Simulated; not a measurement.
# Rh2SmP2, PBE: a self-consistent calculation at fixed positions

Program: an electronic-structure code (development build), plane waves with its own PAW datasets. The cell is a known structure type with other elements put in, then strained and with its atoms displaced. It was generated, and needn't be a real material.

## Input

Lengths are in Å, energies in eV and positions fractional. Keys for the starting density, mixing and convergence are left out.

```yaml
crystal:
  lattice:
    - [-0.126092, 3.810098, -0.010295]
    - [4.058351, -0.126092, 0.106571]
    - [1.837216, 1.854456, -4.737759]
  atoms:
    - { symbol: Rh, position: [0.724622, 0.222359, 0.532431] }
    - { symbol: Rh, position: [0.305299, 0.74198, 0.515717] }
    - { symbol: Sm, position: [0.06184, 0.059273, 0.034686] }
    - { symbol: P, position: [0.316807, 0.402548, 0.244937] }
    - { symbol: P, position: [0.587653, 0.678175, 0.779331] }
kpoints:
  mp_grid: { grid: [5, 5, 4], shift: [0.5, 0.0, 0.0] }
magnetization:
  spin_polarized: false
scf:
  occupations: { method: fermi_dirac }
  lower_state_search: "off"
hamiltonian:
  pseudopotentials: { kind: paw }
  xc: pbe
basis:
  ecutwfc: 420
```

## Result

- Free energy: -22559.8956 eV per cell, -4511.9791 eV per atom (its zero depends on the PAW datasets)
- Energy extrapolated to zero smearing: -22559.5596 eV per cell
- Valence electrons: 60
- k-points at the start of the run: 51
- Spin: not polarised

Electrons near each atom are the smooth valence density's integral over a sphere (radii in Å: Rh 1.40, Sm 1.40, P 1.39). The spheres may overlap, only waves up to 11 Å⁻¹ are summed, and the values aren't ionic charges.

| Atom | Electrons |
|---|---|
| Rh 1 | 16.96 |
| Rh 2 | 16.97 |
| Sm 3 | 14.07 |
| P 4 | 5.51 |
| P 5 | 5.91 |

Long-wave Fourier components of the smooth valence density, as its integral over the cell times exp(-iG·r), in electrons:

| h k l | d, Å | Re | Im |
|---|---|---|---|
| 0 0 1 | 4.781 | -15.0 | 1.51 |
| 0 1 0 | 3.800 | 8.13 | -2.89 |
| 0 1 1 | 3.659 | 4.35 | -4.45 |
| 1 0 1 | 3.538 | 9.13 | -7.88 |
| 1 0 0 | 3.531 | 0.20 | -4.25 |
| 1 -1 0 | 2.865 | -8.82 | 5.83 |
| 1 1 1 | 2.688 | -11.8 | -3.90 |
| 0 1 -1 | 2.571 | 6.83 | -1.98 |
| 1 -1 1 | 2.502 | 23.7 | -7.92 |
| 1 0 2 | 2.446 | 3.11 | -3.87 |
| 0 1 2 | 2.442 | 4.80 | -5.13 |
| 1 0 -1 | 2.440 | 13.2 | -0.41 |
| 1 -1 -1 | 2.416 | 23.5 | 0.52 |
| 0 0 2 | 2.390 | 20.3 | -7.64 |

This state isn't known to be the ground state.
